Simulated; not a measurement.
# NaScPb2, PBE: a self-consistent calculation at fixed positions

Program: an electronic-structure code (development build), plane waves with its own PAW datasets. The cell is a known structure type with other elements put in, at an estimated volume. It was generated, and needn't be a real material.

## Input

Lengths are in Å, energies in eV and positions fractional. Keys for the starting density, mixing and convergence are left out.

```yaml
crystal:
  lattice:
    - [2.019723, 3.498262, 0.0]
    - [-2.019723, 3.498262, 0.0]
    - [0.0, -2.332171, 7.114633]
  atoms:
    - { symbol: Na, position: [0.0, 0.0, 0.0] }
    - { symbol: Sc, position: [0.5, 0.5, 0.5] }
    - { symbol: Pb, position: [0.23958, 0.23958, 0.71874] }
    - { symbol: Pb, position: [0.76042, 0.76042, 0.28126] }
kpoints:
  mp_grid: { grid: [5, 5, 3], shift: [0.5, 0.5, 0.5] }
magnetization:
  spin_polarized: false
scf:
  occupations: { method: fermi_dirac }
  lower_state_search: "off"
hamiltonian:
  pseudopotentials: { kind: paw }
  xc: pbe
basis:
  ecutwfc: 420
```

## Result

- Free energy: -27434.1342 eV per cell, -6858.5335 eV per atom (its zero depends on the PAW datasets)
- Energy extrapolated to zero smearing: -27434.0647 eV per cell
- Valence electrons: 48
- k-points at the start of the run: 24
- Spin: not polarised

Electrons near each atom are the smooth valence density's integral over a sphere (radii in Å: Na 1.40, Sc 1.40, Pb 1.40). The spheres may overlap, only waves up to 11 Å⁻¹ are summed, and the values aren't ionic charges.

| Atom | Electrons |
|---|---|
| Na 1 | 8.36 |
| Sc 2 | 9.78 |
| Pb 3 | 12.20 |
| Pb 4 | 12.20 |

Long-wave Fourier components of the smooth valence density, as its integral over the cell times exp(-iG·r), in electrons:

| h k l | d, Å | Re | Im |
|---|---|---|---|
| 0 0 1 | 7.115 | -6.23 | 0.00 |
| 0 0 2 | 3.557 | -1.96 | 0.00 |
| 0 1 0 | 3.452 | 1.05 | 0.00 |
| 1 1 -1 | 3.452 | 1.06 | 0.00 |
| 1 0 0 | 3.452 | 1.05 | 0.00 |
| 0 1 -1 | 3.324 | -2.61 | 0.00 |
| 1 1 0 | 3.324 | -2.60 | 0.00 |
| 1 0 -1 | 3.324 | -2.61 | 0.00 |
| 0 1 1 | 2.926 | 26.7 | 0.00 |
| 1 0 1 | 2.926 | 26.7 | 0.00 |
| 1 1 -2 | 2.926 | 26.7 | 0.00 |
| 0 1 -2 | 2.706 | 4.87 | 0.00 |
| 1 1 1 | 2.706 | 4.87 | 0.00 |
| 1 0 -2 | 2.706 | 4.87 | 0.00 |

This state isn't known to be the ground state.
